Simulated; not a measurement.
# S8Rb2Os4Cu2, r2SCAN: a self-consistent calculation at fixed positions

Program: an electronic-structure code (development build), plane waves with its own PAW datasets. The cell is a known structure type with other elements put in, at an estimated volume. It was generated, and needn't be a real material.

## Input

Lengths are in Å, energies in eV and positions fractional. Keys for the starting density, mixing and convergence are left out.

```yaml
crystal:
  lattice:
    - [3.897399, 0.0, 0.0]
    - [1.948699, -6.670956, 0.0]
    - [0.0, 0.0, -13.351473]
  atoms:
    - { symbol: S, position: [0.0, 0.0, 0.0] }
    - { symbol: S, position: [0.0, 0.0, 0.5] }
    - { symbol: Rb, position: [0.10667, 0.78666, 0.75] }
    - { symbol: Rb, position: [0.89333, 0.21334, 0.25] }
    - { symbol: Os, position: [0.3658, 0.2684, 0.93859] }
    - { symbol: Os, position: [0.6342, 0.7316, 0.43859] }
    - { symbol: Os, position: [0.6342, 0.7316, 0.06141] }
    - { symbol: Os, position: [0.3658, 0.2684, 0.56141] }
    - { symbol: S, position: [0.26115, 0.4777, 0.38859] }
    - { symbol: S, position: [0.73885, 0.5223, 0.88859] }
    - { symbol: S, position: [0.73885, 0.5223, 0.61141] }
    - { symbol: S, position: [0.26115, 0.4777, 0.11141] }
    - { symbol: S, position: [0.4255, 0.149, 0.75] }
    - { symbol: S, position: [0.5745, 0.851, 0.25] }
    - { symbol: Cu, position: [0.83517, 0.32966, 0.75] }
    - { symbol: Cu, position: [0.16483, 0.67034, 0.25] }
kpoints:
  mp_grid: { grid: [5, 3, 2], shift: [0.5, 0.5, 0.0] }
magnetization:
  spin_polarized: false
scf:
  occupations: { method: fermi_dirac }
  lower_state_search: "off"
hamiltonian:
  pseudopotentials: { kind: paw }
  xc: r2scan
basis:
  ecutwfc: 500
```

## Result

- Free energy: -72651.7902 eV per cell, -4540.7369 eV per atom (its zero depends on the PAW datasets)
- Energy extrapolated to zero smearing: -72651.5412 eV per cell
- Valence electrons: 168
- k-points at the start of the run: 16
- Spin: not polarised

Electrons near each atom are the smooth valence density's integral over a sphere (radii in Å: S 1.32, Rb 1.40, Os 1.40, Cu 1.40). The spheres may overlap, only waves up to 11 Å⁻¹ are summed, and the values aren't ionic charges.

| Atom | Electrons |
|---|---|
| S 1 | 5.13 |
| S 2 | 5.13 |
| Rb 3 | 7.51 |
| Rb 4 | 7.51 |
| Os 5 | 14.32 |
| Os 6 | 14.32 |
| Os 7 | 14.32 |
| Os 8 | 14.32 |
| S 9 | 5.29 |
| S 10 | 5.29 |
| S 11 | 5.29 |
| S 12 | 5.29 |
| S 13 | 5.40 |
| S 14 | 5.40 |
| Cu 15 | 18.83 |
| Cu 16 | 18.83 |

Long-wave Fourier components of the smooth valence density, as its integral over the cell times exp(-iG·r), in electrons:

| h k l | d, Å | Re | Im |
|---|---|---|---|
| 0 0 2 | 6.676 | -6.65 | 0.00 |
| 0 1 0 | 6.671 | -24.1 | 0.00 |
| 0 1 1 | 5.968 | 43.5 | 0.00 |
| 0 1 -1 | 5.968 | -43.5 | 0.00 |
| 0 1 2 | 4.719 | 9.69 | 0.00 |
| 0 1 -2 | 4.719 | 9.69 | 0.00 |
| 1 0 0 | 3.741 | -4.75 | 0.00 |
| 1 1 0 | 3.741 | -4.75 | 0.00 |
| 0 1 3 | 3.702 | 14.5 | 0.00 |
| 0 1 -3 | 3.702 | -14.5 | 0.00 |
| 1 0 1 | 3.602 | -14.2 | 0.00 |
| 1 0 -1 | 3.602 | 14.2 | 0.00 |
| 1 1 1 | 3.602 | 14.2 | 0.00 |
| 1 1 -1 | 3.602 | -14.2 | 0.00 |

This state isn't known to be the ground state.
